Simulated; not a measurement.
# I2H2O2, PBE with spin-orbit coupling: a self-consistent calculation at fixed positions

Program: an electronic-structure code (development build), plane waves with its own PAW datasets. The cell is a known structure type with other elements put in, at an estimated volume, with no exact symmetry. It was generated, and needn't be a real material.

## Input

Lengths are in Å, energies in eV and positions fractional. Keys for the starting density, mixing and convergence are left out.

```yaml
crystal:
  lattice:
    - [3.63825392, 0.00901099, 0.03075248]
    - [0.00901099, 3.62041946, -0.03899544]
    - [0.07056783, -0.08948254, 8.3341136]
  atoms:
    - { symbol: I, position: [0.212097, 0.206374, 0.63554] }
    - { symbol: I, position: [0.757192, 0.725123, 0.33373] }
    - { symbol: H, position: [0.259718, 0.287132, 0.237278] }
    - { symbol: H, position: [0.796109, 0.735236, 0.782907] }
    - { symbol: O, position: [0.792333, 0.267787, 0.973087] }
    - { symbol: O, position: [0.283295, 0.733027, 0.007696] }
kpoints:
  mp_grid: { grid: [5, 5, 2], shift: [0.0, 0.0, 0.0] }
magnetization:
  noncollinear: true
  spin_orbit: true
scf:
  occupations: { method: fermi_dirac, width: 0.0281 }
hamiltonian:
  pseudopotentials: { kind: paw_fr }
  xc: pbe
basis:
  ecutwfc: 420
```

## Result

- Free energy: -16183.8754 eV per cell, -2697.3126 eV per atom (its zero depends on the PAW datasets)
- Energy extrapolated to zero smearing: -16183.8641 eV per cell
- Valence electrons: 48
- k-points at the start of the run: 26
- Spin: spinor wavefunctions, with every site's spin moment under 0.01 μB

Electrons near each atom are the smooth valence density's integral over a sphere (radii in Å: I 1.40, H 0.66, O 0.95). The spheres may overlap, only waves up to 11 Å⁻¹ are summed, and the values aren't ionic charges.

| Atom | Electrons |
|---|---|
| I 1 | 14.86 |
| I 2 | 14.85 |
| H 3 | 0.40 |
| H 4 | 0.36 |
| O 5 | 5.09 |
| O 6 | 5.09 |

Long-wave Fourier components of the smooth valence density, as its integral over the cell times exp(-iG·r), in electrons:

| h k l | d, Å | Re | Im |
|---|---|---|---|
| 0 0 1 | 8.332 | -6.35 | -1.08 |
| 0 0 2 | 4.166 | 0.71 | -0.18 |
| 1 0 0 | 3.638 | 3.67 | 0.17 |
| 0 1 0 | 3.620 | 0.08 | 0.24 |
| 1 0 1 | 3.355 | 13.7 | 3.42 |
| 0 1 -1 | 3.346 | -19.2 | -2.09 |
| 1 0 -1 | 3.313 | -16.9 | -0.51 |
| 0 1 1 | 3.294 | 14.9 | 5.32 |
| 0 0 3 | 2.777 | 24.2 | 6.59 |
| 1 0 2 | 2.764 | -19.4 | -4.94 |
| 0 1 -2 | 2.762 | 15.1 | 0.78 |
| 1 0 -2 | 2.717 | 18.3 | -2.19 |
| 0 1 2 | 2.704 | -15.4 | -6.87 |
| 1 1 0 | 2.573 | -9.71 | -6.78 |

A later search on this cell and these settings reached a state 147 meV per atom lower, so the state above isn't the ground state.
